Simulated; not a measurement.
# K2S2Rb2, a composed functional: a self-consistent calculation at fixed positions

Program: an electronic-structure code (development build), plane waves with its own PAW datasets. The cell is a known structure type with other elements put in, at an estimated volume, with no exact symmetry. It was generated, and needn't be a real material.

## Input

Lengths are in Å, energies in eV and positions fractional. Keys for the starting density, mixing and convergence are left out.

```yaml
crystal:
  lattice:
    - [4.7159192, 0.01122626, -0.00184879]
    - [0.01122626, 4.79914425, -0.00159852]
    - [-0.00303185, -0.00262233, 8.01937465]
  atoms:
    - { symbol: K, position: [0.958615, 0.024516, 0.001122] }
    - { symbol: K, position: [0.52268, 0.538789, 0.038799] }
    - { symbol: S, position: [0.00088, 0.443726, 0.195313] }
    - { symbol: S, position: [0.556878, 0.949931, 0.826718] }
    - { symbol: Rb, position: [0.987201, 0.588339, 0.663931] }
    - { symbol: Rb, position: [0.542835, 0.044632, 0.352007] }
kpoints:
  mp_grid: { grid: [2, 2, 1], shift: [0, 0, 0] }
magnetization:
  spin_polarized: false
scf:
  occupations: { method: fermi_dirac }
hamiltonian:
  pseudopotentials: { kind: paw }
  xc: { preset: r2scan0, exx: 0.169 }
basis:
  ecutwfc: 500
```

## Result

The hybrid ran on the mesh above. Its free energy and density were then corrected to a 4×4×3 mesh, by adding the change that an r2SCAN run showed between the two meshes.

- Free energy: -11456.0874 eV per cell, -1909.3479 eV per atom (its zero depends on the PAW datasets)
- Valence electrons: 48
- k-points at the start of the run: 4
- Spin: not polarised

Electrons near each atom are the smooth valence density's integral over a sphere (radii in Å: K 1.40, S 1.32, Rb 1.40). The spheres may overlap, only waves up to 11 Å⁻¹ are summed, and the values aren't ionic charges.

| Atom | Electrons |
|---|---|
| K 1 | 8.17 |
| K 2 | 8.07 |
| S 3 | 5.43 |
| S 4 | 5.46 |
| Rb 5 | 7.48 |
| Rb 6 | 7.47 |

Long-wave Fourier components of the smooth valence density, as the integral over the cell of the density times exp(-iG·r), in electrons:

| h k l | d, Å | Re | Im |
|---|---|---|---|
| 0 0 1 | 8.019 | 11.8 | -1.86 |
| 0 1 0 | 4.799 | 0.88 | 2.02 |
| 1 0 0 | 4.716 | 0.36 | 6.45 |
| 0 1 -1 | 4.119 | 6.09 | -0.21 |
| 0 1 1 | 4.117 | -5.96 | 0.26 |
| 1 0 -1 | 4.066 | 0.25 | -1.17 |
| 1 0 1 | 4.064 | -0.30 | 5.20 |
| 0 0 2 | 4.010 | 1.92 | -1.83 |
| 1 1 0 | 3.372 | -4.02 | 2.18 |
| 1 -1 0 | 3.356 | -3.60 | 3.09 |
| 1 1 -1 | 3.109 | 13.3 | -2.47 |
| 1 1 1 | 3.107 | 10.5 | -5.58 |
| 1 -1 -1 | 3.096 | 10.7 | 5.38 |
| 1 -1 1 | 3.096 | 14.0 | 4.80 |

This state isn't known to be the ground state.
